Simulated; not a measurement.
# Nd3GaN, HSE06: a self-consistent calculation at fixed positions

Program: an electronic-structure code (development build), plane waves with its own PAW datasets. The cell matches entry 1523788 of the Crystallography Open Database, at 1.025 times its volume per atom.

## Input

Lengths are in Å, energies in eV and positions fractional. Keys for the starting density, mixing and convergence are left out.

```yaml
crystal:
  lattice:
    - [5.104346, 0.0, 0.0]
    - [0.0, 5.104346, 0.0]
    - [0.0, 0.0, 5.104346]
  atoms:
    - { symbol: Nd, position: [0.0, 0.5, 0.5], spin: 3.0 }
    - { symbol: Nd, position: [0.5, 0.0, 0.5], spin: -3.0 }
    - { symbol: Nd, position: [0.5, 0.5, 0.0], spin: 3.0 }
    - { symbol: Ga, position: [0.5, 0.5, 0.5], spin: 0.0 }
    - { symbol: "N", position: [0.0, 0.0, 0.0], spin: 0.0 }
kpoints:
  mp_grid: { grid: [2, 2, 2], shift: [0, 0, 0] }
magnetization:
  spin_polarized: true
scf:
  occupations: { method: gaussian, width: 0.01 }
hamiltonian:
  pseudopotentials: { kind: paw }
  xc: hse06
basis:
  ecutwfc: 420
```

## Result

The hybrid ran on the mesh above. Its free energy and density were then corrected to a 4×4×4 mesh, by adding the change that a PBE run showed between the two meshes.

- Free energy: -26162.5849 eV per cell, -5232.5170 eV per atom (its zero depends on the PAW datasets)
- Valence electrons: 60
- Spin: collinear
- Total spin moment of the cell: about 3.3 μB

Electrons near each atom are the smooth valence density's integral over a sphere (radii in Å: Nd 1.40, Ga 1.40, N 1.02). The spheres may overlap, only waves up to 11 Å⁻¹ are summed, and the values aren't ionic charges. The spin moments are the program's own, from other spheres that don't overlap.

| Atom | Electrons | Spin moment, μB |
|---|---|---|
| Nd 1 | 11.66 | 3.02 |
| Nd 2 | 11.65 | -3.01 |
| Nd 3 | 11.66 | 3.02 |
| Ga 4 | 13.14 | 0.01 |
| N 5 | 4.25 | -0.19 |

Long-wave Fourier components of the smooth valence density, as its integral over the cell times exp(-iG·r), in electrons:

| h k l | d, Å | Re | Im |
|---|---|---|---|
| 0 0 1 | 5.104 | -17.3 | 0.00 |
| 0 1 0 | 5.104 | -17.3 | 0.00 |
| 1 0 0 | 5.104 | -17.3 | 0.00 |
| 0 1 1 | 3.609 | 6.36 | 0.00 |
| 0 1 -1 | 3.609 | 6.29 | 0.00 |
| 1 0 1 | 3.609 | 6.32 | 0.00 |
| 1 0 -1 | 3.609 | 6.28 | 0.00 |
| 1 1 0 | 3.609 | 6.34 | 0.00 |
| 1 -1 0 | 3.609 | 6.31 | 0.00 |
| 1 1 1 | 2.947 | 13.4 | 0.00 |
| 1 1 -1 | 2.947 | 13.4 | 0.00 |
| 1 -1 1 | 2.947 | 13.4 | 0.00 |
| 1 -1 -1 | 2.947 | 13.4 | 0.00 |
| 0 0 2 | 2.552 | 26.4 | 0.00 |

This state isn't known to be the ground state. A hybrid can settle in a wrong state on a partly filled d or f shell, so these values are doubtful.
